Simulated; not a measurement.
# Au4Cd2S4, r2SCAN with spin-orbit coupling: a self-consistent calculation at fixed positions

Program: an electronic-structure code (development build), plane waves with its own PAW datasets. The cell is a known structure type with other elements put in, at an estimated volume. It was generated, and needn't be a real material.

## Input

Lengths are in Å, energies in eV and positions fractional. Keys for the starting density, mixing and convergence are left out.

```yaml
crystal:
  lattice:
    - [4.050548, 0.0, 0.0]
    - [0.0, 8.027091, 0.0]
    - [-1.942676, 0.0, 6.306947]
  atoms:
    - { symbol: Au, position: [0.6297, 0.1511, 0.4081] }
    - { symbol: Au, position: [0.3703, 0.6511, 0.0919] }
    - { symbol: Au, position: [0.3703, 0.8489, 0.5919] }
    - { symbol: Au, position: [0.6297, 0.3489, 0.9081] }
    - { symbol: Cd, position: [0.0, 0.0, 0.0] }
    - { symbol: Cd, position: [0.0, 0.5, 0.5] }
    - { symbol: S, position: [0.2014, 0.3705, 0.2338] }
    - { symbol: S, position: [0.7986, 0.8705, 0.2662] }
    - { symbol: S, position: [0.7986, 0.6295, 0.7662] }
    - { symbol: S, position: [0.2014, 0.1295, 0.7338] }
kpoints:
  mp_grid: { grid: [5, 3, 3], shift: [0.5, 0.5, 0.0] }
magnetization:
  noncollinear: true
  spin_orbit: true
scf:
  occupations: { method: fermi_dirac, width: 0.0813 }
hamiltonian:
  pseudopotentials: { kind: paw_fr }
  xc: r2scan
basis:
  ecutwfc: 500
```

## Result

- Free energy: -72696.9439 eV per cell, -7269.6944 eV per atom (its zero depends on the PAW datasets)
- Energy extrapolated to zero smearing: -72696.9410 eV per cell
- Valence electrons: 140
- k-points at the start of the run: 16
- Spin: spinor wavefunctions, with every site's spin moment under 0.01 μB

Electrons near each atom are the smooth valence density's integral over a sphere (radii in Å: Au 1.40, Cd 1.40, S 1.32). The spheres may overlap, only waves up to 11 Å⁻¹ are summed, and the values aren't ionic charges.

| Atom | Electrons |
|---|---|
| Au 1 | 17.76 |
| Au 2 | 17.76 |
| Au 3 | 17.76 |
| Au 4 | 17.76 |
| Cd 5 | 18.75 |
| Cd 6 | 18.75 |
| S 7 | 5.34 |
| S 8 | 5.34 |
| S 9 | 5.34 |
| S 10 | 5.34 |

Long-wave Fourier components of the smooth valence density, as its integral over the cell times exp(-iG·r), in electrons:

| h k l | d, Å | Re | Im |
|---|---|---|---|
| 0 1 1 | 4.959 | 1.91 | 0.00 |
| 0 1 -1 | 4.959 | 1.91 | 0.00 |
| 0 2 0 | 4.013 | 12.0 | 0.00 |
| 1 0 0 | 3.871 | -3.33 | 0.00 |
| 1 1 0 | 3.487 | 22.3 | 0.00 |
| 1 -1 0 | 3.487 | -22.3 | 0.00 |
| 1 1 -1 | 3.465 | 26.0 | 0.00 |
| 1 -1 -1 | 3.465 | 26.0 | 0.00 |
| 0 2 1 | 3.386 | -14.3 | 0.00 |
| 0 2 -1 | 3.386 | 14.3 | 0.00 |
| 0 0 2 | 3.154 | 36.4 | 0.00 |
| 0 1 2 | 2.935 | 32.8 | 0.00 |
| 0 1 -2 | 2.935 | -32.8 | 0.00 |
| 1 0 -2 | 2.898 | 42.7 | 0.00 |

This state isn't known to be the ground state.
